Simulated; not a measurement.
# Te4In2Ag2, PBE: a self-consistent calculation at fixed positions

Program: an electronic-structure code (development build), plane waves with its own PAW datasets. The cell is disordered. It was generated, and needn't be a real material.

## Input

Lengths are in Å, energies in eV and positions fractional. Keys for the starting density, mixing and convergence are left out.

```yaml
crystal:
  lattice:
    - [6.847252, -0.407164, 0.184886]
    - [0.110846, 6.188247, 0.892398]
    - [0.233479, 0.508341, 6.67672]
  atoms:
    - { symbol: Te, position: [0.408913, 0.298054, 0.067062] }
    - { symbol: Te, position: [0.286976, 0.128759, 0.658124] }
    - { symbol: Te, position: [0.043604, 0.658196, 0.841544] }
    - { symbol: Te, position: [0.738746, 0.339931, 0.645346] }
    - { symbol: In, position: [0.182678, 0.600456, 0.359119] }
    - { symbol: In, position: [0.596554, 0.808881, 0.949536] }
    - { symbol: Ag, position: [0.938018, 0.139281, 0.085514] }
    - { symbol: Ag, position: [0.606206, 0.844316, 0.441838] }
kpoints:
  mp_grid: { grid: [3, 3, 3], shift: [0.0, 0.5, 0.5] }
magnetization:
  spin_polarized: false
scf:
  occupations: { method: fermi_dirac }
  lower_state_search: "off"
hamiltonian:
  pseudopotentials: { kind: paw }
  xc: pbe
basis:
  ecutwfc: 420
```

## Result

- Free energy: -54294.2907 eV per cell, -6786.7863 eV per atom (its zero depends on the PAW datasets)
- Energy extrapolated to zero smearing: -54294.1947 eV per cell
- Valence electrons: 128
- k-points at the start of the run: 14
- Spin: not polarised

Electrons near each atom are the smooth valence density's integral over a sphere (radii in Å: Te 1.40, In 1.40, Ag 1.40). The spheres may overlap, only waves up to 11 Å⁻¹ are summed, and the values aren't ionic charges.

| Atom | Electrons |
|---|---|
| Te 1 | 13.90 |
| Te 2 | 13.89 |
| Te 3 | 13.92 |
| Te 4 | 13.89 |
| In 5 | 11.23 |
| In 6 | 11.24 |
| Ag 7 | 17.76 |
| Ag 8 | 17.78 |

Long-wave Fourier components of the smooth valence density, as its integral over the cell times exp(-iG·r), in electrons:

| h k l | d, Å | Re | Im |
|---|---|---|---|
| 1 0 0 | 6.842 | -4.79 | 2.32 |
| 0 0 1 | 6.524 | 6.49 | 8.66 |
| 0 1 0 | 6.095 | 5.98 | -5.29 |
| 0 1 1 | 5.043 | 3.79 | -14.8 |
| 1 0 1 | 4.888 | 11.0 | 0.78 |
| 1 -1 0 | 4.671 | -3.48 | 11.4 |
| 1 0 -1 | 4.572 | 14.6 | -4.26 |
| 1 1 0 | 4.440 | -13.8 | 3.51 |
| 1 1 1 | 4.078 | 18.6 | 2.95 |
| 1 -1 -1 | 4.041 | -14.6 | 11.4 |
| 0 1 -1 | 4.032 | -0.93 | -7.76 |
| 1 -1 1 | 3.594 | 42.9 | -5.83 |
| 2 0 0 | 3.421 | 3.95 | -10.5 |
| 1 1 -1 | 3.365 | 3.10 | 15.8 |

This state isn't known to be the ground state.
